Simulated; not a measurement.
# Te5Ce, r2SCAN: a self-consistent calculation at fixed positions

Program: an electronic-structure code (development build), plane waves with its own PAW datasets. The cell is a known structure type with other elements put in, then strained and with its atoms displaced. It was generated, and needn't be a real material.

## Input

Lengths are in Å, energies in eV and positions fractional. Keys for the starting density, mixing and convergence are left out.

```yaml
crystal:
  lattice:
    - [3.151275, 5.372277, -0.144817]
    - [-3.200042, 5.400433, -0.160156]
    - [0.01224, -0.140506, 5.191472]
  atoms:
    - { symbol: Te, position: [0.345038, 0.325461, 0.049769] }
    - { symbol: Te, position: [0.674352, 0.634436, 0.990573] }
    - { symbol: Te, position: [0.532217, 0.489488, 0.500409] }
    - { symbol: Te, position: [0.482745, 0.989572, 0.485767] }
    - { symbol: Te, position: [0.98643, 0.508069, 0.492181] }
    - { symbol: Ce, position: [0.060132, 0.977868, 0.999927] }
kpoints:
  mp_grid: { grid: [4, 4, 4], shift: [0.0, 0.5, 0.5] }
magnetization:
  spin_polarized: false
scf:
  occupations: { method: fermi_dirac }
  lower_state_search: standard
hamiltonian:
  pseudopotentials: { kind: paw }
  xc: r2scan
basis:
  ecutwfc: 500
```

## Result

- Free energy: -41562.8021 eV per cell, -6927.1337 eV per atom (its zero depends on the PAW datasets)
- Energy extrapolated to zero smearing: -41562.6221 eV per cell
- Valence electrons: 92
- k-points at the start of the run: 32
- Spin: not polarised

Electrons near each atom are the smooth valence density's integral over a sphere (radii in Å: Te 1.40, Ce 1.40). The spheres may overlap, only waves up to 11 Å⁻¹ are summed, and the values aren't ionic charges.

| Atom | Electrons |
|---|---|
| Te 1 | 14.15 |
| Te 2 | 14.16 |
| Te 3 | 14.14 |
| Te 4 | 14.08 |
| Te 5 | 14.08 |
| Ce 6 | 9.18 |

Long-wave Fourier components of the smooth valence density, as its integral over the cell times exp(-iG·r), in electrons:

| h k l | d, Å | Re | Im |
|---|---|---|---|
| 0 1 0 | 5.490 | -19.8 | -0.07 |
| 1 0 0 | 5.449 | -18.7 | -0.03 |
| 1 1 0 | 5.380 | -16.2 | -7.29 |
| 0 0 1 | 5.185 | -5.25 | -5.00 |
| 1 1 -1 | 3.841 | 4.61 | -1.76 |
| 0 1 -1 | 3.832 | 8.57 | -1.45 |
| 1 0 -1 | 3.803 | 9.05 | -5.25 |
| 1 0 1 | 3.712 | 1.96 | -1.13 |
| 0 1 1 | 3.711 | 1.50 | -0.18 |
| 1 1 1 | 3.635 | 10.9 | 4.09 |
| 1 -1 0 | 3.175 | 13.3 | -10.5 |
| 1 2 0 | 3.135 | 14.1 | 1.28 |
| 2 1 0 | 3.111 | 13.5 | 2.01 |
| 0 2 0 | 2.745 | 23.3 | 0.89 |

This state isn't known to be the ground state.
